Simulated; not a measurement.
# Ta2O6Ag2, Hartree-Fock: a self-consistent calculation at fixed positions

Program: an electronic-structure code (development build), plane waves with its own PAW datasets. The cell matches entry 8103400 of the Crystallography Open Database, at 0.974 times its volume per atom.

## Input

Lengths are in Å, energies in eV and positions fractional. Keys for the starting density, mixing and convergence are left out.

```yaml
crystal:
  lattice:
    - [5.480104, 0.0, 0.0]
    - [-2.740052, 4.745914, 0.0]
    - [0.0, -3.16394, 4.532275]
  atoms:
    - { symbol: Ta, position: [0.0, 0.0, 0.0] }
    - { symbol: Ta, position: [0.5, 0.0, 0.5] }
    - { symbol: O, position: [0.8108, 0.5117, 0.753] }
    - { symbol: O, position: [0.2413, 0.0521, 0.753] }
    - { symbol: O, position: [0.7009, 0.9422, 0.753] }
    - { symbol: O, position: [0.7413, 0.9422, 0.253] }
    - { symbol: O, position: [0.2009, 0.5117, 0.253] }
    - { symbol: O, position: [0.3108, 0.0521, 0.253] }
    - { symbol: Ag, position: [0.2492, 0.4984, 0.7476] }
    - { symbol: Ag, position: [0.7492, 0.4984, 0.2476] }
kpoints:
  mp_grid: { grid: [2, 3, 2], shift: [0, 0, 0] }
magnetization:
  spin_polarized: false
scf:
  occupations: { method: fermi_dirac }
hamiltonian:
  pseudopotentials: { kind: paw }
  xc: hf
basis:
  ecutwfc: 420
```

## Result

The hybrid ran on the mesh above. Its free energy and density were then corrected to a 4×5×4 mesh, by adding the change that a PBE run showed between the two meshes.

- Free energy: -38043.5044 eV per cell, -3804.3504 eV per atom (its zero depends on the PAW datasets)
- Valence electrons: 100
- k-points at the start of the run: 8
- Spin: not polarised

Electrons near each atom are the smooth valence density's integral over a sphere (radii in Å: Ta 1.40, O 0.95, Ag 1.40). The spheres may overlap, only waves up to 11 Å⁻¹ are summed, and the values aren't ionic charges.

| Atom | Electrons |
|---|---|
| Ta 1 | 11.70 |
| Ta 2 | 11.70 |
| O 3 | 5.97 |
| O 4 | 5.96 |
| O 5 | 5.97 |
| O 6 | 5.96 |
| O 7 | 5.97 |
| O 8 | 5.97 |
| Ag 9 | 17.91 |
| Ag 10 | 17.91 |

Long-wave Fourier components of the smooth valence density, as its integral over the cell times exp(-iG·r), in electrons:

| h k l | d, Å | Re | Im |
|---|---|---|---|
| 0 1 0 | 3.892 | -4.48 | 0.85 |
| 1 0 -1 | 3.892 | -4.48 | -0.85 |
| 1 -1 1 | 3.892 | -4.48 | 0.85 |
| 0 1 -2 | 2.764 | 27.6 | -1.76 |
| 1 0 1 | 2.764 | 27.6 | 1.77 |
| 1 -1 -1 | 2.764 | 27.6 | -1.77 |
| 1 1 -1 | 2.740 | 25.5 | 0.00 |
| 1 -2 1 | 2.740 | 25.5 | 0.00 |
| 2 -1 0 | 2.740 | 25.5 | 0.00 |
| 1 1 0 | 2.345 | -9.86 | 0.20 |
| 1 1 -2 | 2.345 | 9.86 | 0.20 |
| 1 -2 0 | 2.345 | 9.86 | 0.20 |
| 1 -2 2 | 2.345 | -9.86 | 0.20 |
| 2 -1 1 | 2.345 | 9.86 | -0.20 |

This state isn't known to be the ground state.
